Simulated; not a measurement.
# TiS2, HSE06: a self-consistent calculation at fixed positions

Program: an electronic-structure code (development build), plane waves with its own PAW datasets. The cell is a known structure type with other elements put in, at an estimated volume. It was generated, and needn't be a real material.

## Input

Lengths are in Å, energies in eV and positions fractional. Keys for the starting density, mixing and convergence are left out.

```yaml
crystal:
  lattice:
    - [3.386467, 0.0, 0.0]
    - [-1.693233, 2.93277, 0.0]
    - [0.0, 0.0, 5.750098]
  atoms:
    - { symbol: Ti, position: [0.0, 0.0, 0.0] }
    - { symbol: S, position: [0.3333, 0.6667, 0.2552] }
    - { symbol: S, position: [0.6667, 0.3333, 0.7448] }
kpoints:
  mp_grid: { grid: [4, 4, 2], shift: [0, 0, 0] }
magnetization:
  spin_polarized: false
scf:
  occupations: { method: fermi_dirac, width: 0.021 }
hamiltonian:
  pseudopotentials: { kind: paw }
  xc: hse06
basis:
  ecutwfc: 420
```

## Result

The hybrid ran on the mesh above. Its free energy and density were then corrected to a 6×6×3 mesh, by adding the change that a PBE run showed between the two meshes.

- Free energy: -4308.2850 eV per cell, -1436.0950 eV per atom (its zero depends on the PAW datasets)
- Valence electrons: 24
- k-points at the start of the run: 14
- Spin: not polarised

Electrons near each atom are the smooth valence density's integral over a sphere (radii in Å: Ti 1.40, S 1.32). The spheres may overlap, only waves up to 11 Å⁻¹ are summed, and the values aren't ionic charges.

| Atom | Electrons |
|---|---|
| Ti 1 | 10.94 |
| S 2 | 5.39 |
| S 3 | 5.39 |

Long-wave Fourier components of the smooth valence density, as its integral over the cell times exp(-iG·r), in electrons:

| h k l | d, Å | Re | Im |
|---|---|---|---|
| 0 0 1 | 5.750 | 9.76 | 0.00 |
| 1 0 0 | 2.933 | 4.47 | 0.00 |
| 0 1 0 | 2.933 | 4.47 | 0.00 |
| 1 -1 0 | 2.933 | 4.47 | 0.00 |
| 0 0 2 | 2.875 | 2.02 | 0.00 |
| 0 1 1 | 2.613 | 9.80 | 0.00 |
| 0 1 -1 | 2.613 | 2.88 | 0.00 |
| 1 0 1 | 2.613 | 2.88 | 0.00 |
| 1 0 -1 | 2.613 | 9.80 | 0.00 |
| 1 -1 1 | 2.613 | 9.79 | 0.00 |
| 1 -1 -1 | 2.613 | 2.88 | 0.00 |
| 0 1 2 | 2.053 | 5.85 | 0.00 |
| 0 1 -2 | 2.053 | 5.77 | 0.00 |
| 1 0 2 | 2.053 | 5.77 | 0.00 |

This state isn't known to be the ground state.
